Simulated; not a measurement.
# Pt2Si2Er, PBE: a self-consistent calculation at fixed positions

Program: an electronic-structure code (development build), plane waves with its own PAW datasets. The cell is a known structure type with other elements put in, then strained and with its atoms displaced. It was generated, and needn't be a real material.

## Input

Lengths are in Å, energies in eV and positions fractional. Keys for the starting density, mixing and convergence are left out.

```yaml
crystal:
  lattice:
    - [-0.016938, 4.150362, -0.032656]
    - [4.130465, -0.016938, -0.028778]
    - [2.0912, 2.10579, -5.107894]
  atoms:
    - { symbol: Pt, position: [0.713714, 0.248442, 0.479478] }
    - { symbol: Pt, position: [0.210323, 0.676257, 0.520326] }
    - { symbol: Si, position: [0.385745, 0.369707, 0.246453] }
    - { symbol: Si, position: [0.632194, 0.62236, 0.723681] }
    - { symbol: Er, position: [0.003802, 0.064211, 0.995858] }
kpoints:
  mp_grid: { grid: [5, 5, 4], shift: [0.5, 0.5, 0.0] }
magnetization:
  spin_polarized: false
scf:
  occupations: { method: fermi_dirac }
  lower_state_search: "off"
hamiltonian:
  pseudopotentials: { kind: paw }
  xc: pbe
basis:
  ecutwfc: 420
```

## Result

- Free energy: -38407.5596 eV per cell, -7681.5119 eV per atom (its zero depends on the PAW datasets)
- Energy extrapolated to zero smearing: -38407.2606 eV per cell
- Valence electrons: 66
- k-points at the start of the run: 51
- Spin: not polarised

Electrons near each atom are the smooth valence density's integral over a sphere (radii in Å: Pt 1.40, Si 1.40, Er 1.40). The spheres may overlap, only waves up to 11 Å⁻¹ are summed, and the values aren't ionic charges.

| Atom | Electrons |
|---|---|
| Pt 1 | 17.37 |
| Pt 2 | 17.40 |
| Si 3 | 3.94 |
| Si 4 | 4.03 |
| Er 5 | 20.02 |

Long-wave Fourier components of the smooth valence density, as its integral over the cell times exp(-iG·r), in electrons:

| h k l | d, Å | Re | Im |
|---|---|---|---|
| 0 0 1 | 5.076 | -11.4 | 0.44 |
| 1 0 1 | 3.863 | 17.3 | 0.68 |
| 0 1 1 | 3.844 | 15.6 | -5.89 |
| 1 0 0 | 3.821 | 14.3 | -0.19 |
| 0 1 0 | 3.807 | 6.99 | -8.02 |
| 1 -1 0 | 2.940 | -5.51 | 5.09 |
| 1 1 1 | 2.915 | -3.60 | -15.2 |
| 1 0 2 | 2.643 | 9.87 | -0.63 |
| 0 1 2 | 2.636 | 14.1 | -4.23 |
| 1 0 -1 | 2.603 | 11.5 | -1.44 |
| 0 1 -1 | 2.600 | 19.2 | -4.02 |
| 1 1 2 | 2.551 | 28.0 | 3.68 |
| 1 -1 1 | 2.545 | 28.9 | 5.16 |
| 1 -1 -1 | 2.542 | 30.1 | 4.52 |

This state isn't known to be the ground state.
